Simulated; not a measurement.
# Na5SCoO2, PBE: a self-consistent calculation at fixed positions

Program: an electronic-structure code (development build), plane waves with its own PAW datasets. The cell is strained, with displaced atoms. It was generated, and needn't be a real material.

## Input

Lengths are in Å, energies in eV and positions fractional. Keys for the starting density, mixing and convergence are left out.

```yaml
crystal:
  lattice:
    - [4.59283, 0.058115, 0.02911]
    - [0.058115, 4.6955, -0.012105]
    - [0.051003, -0.021208, 8.163342]
  atoms:
    - { symbol: Na, position: [0.001447, 0.995731, 0.498074] }
    - { symbol: S, position: [0.488478, 0.500093, 0.49411] }
    - { symbol: Na, position: [0.009475, 0.507679, 0.250648] }
    - { symbol: Na, position: [0.507375, 0.00313, 0.249914] }
    - { symbol: Na, position: [0.000964, 0.513018, 0.744252] }
    - { symbol: Na, position: [0.493578, 0.993768, 0.7385] }
    - { symbol: Co, position: [0.996635, 0.007406, 0.005245] }
    - { symbol: O, position: [0.00136, 0.994811, 0.217427] }
    - { symbol: O, position: [0.010635, 0.997832, 0.782003] }
kpoints:
  mp_grid: { grid: [4, 4, 3], shift: [0.5, 0.0, 0.5] }
magnetization:
  spin_polarized: false
scf:
  occupations: { method: fermi_dirac }
  lower_state_search: "off"
hamiltonian:
  pseudopotentials: { kind: paw }
  xc: pbe
basis:
  ecutwfc: 420
```

## Result

- Free energy: -14599.0133 eV per cell, -1622.1126 eV per atom (its zero depends on the PAW datasets)
- Energy extrapolated to zero smearing: -14598.8525 eV per cell
- Valence electrons: 80
- k-points at the start of the run: 24
- Spin: not polarised

Electrons near each atom are the smooth valence density's integral over a sphere (radii in Å: Na 1.40, S 1.32, Co 1.39, O 0.95). The spheres may overlap, only waves up to 11 Å⁻¹ are summed, and the values aren't ionic charges.

| Atom | Electrons |
|---|---|
| Na 1 | 8.34 |
| S 2 | 5.23 |
| Na 3 | 8.34 |
| Na 4 | 8.36 |
| Na 5 | 8.33 |
| Na 6 | 8.36 |
| Co 7 | 17.26 |
| O 8 | 5.69 |
| O 9 | 5.64 |

Long-wave Fourier components of the smooth valence density, as its integral over the cell times exp(-iG·r), in electrons:

| h k l | d, Å | Re | Im |
|---|---|---|---|
| 0 0 1 | 8.163 | 3.67 | -0.86 |
| 0 1 0 | 4.694 | 29.0 | 0.91 |
| 1 0 0 | 4.591 | 28.9 | -0.95 |
| 0 0 2 | 4.081 | -13.5 | -2.05 |
| 0 1 -1 | 4.079 | 13.4 | -0.48 |
| 0 1 1 | 4.060 | 12.2 | -1.25 |
| 1 0 1 | 4.024 | 13.7 | 0.25 |
| 1 0 -1 | 3.980 | 12.5 | 0.99 |
| 1 1 0 | 3.324 | 5.22 | 1.14 |
| 1 -1 0 | 3.242 | 4.85 | 0.00 |
| 0 1 -2 | 3.088 | 8.01 | -0.15 |
| 1 1 1 | 3.085 | 7.14 | -1.23 |
| 1 1 -1 | 3.073 | 4.23 | -0.06 |
| 0 1 2 | 3.072 | 8.15 | -3.07 |

This state isn't known to be the ground state.
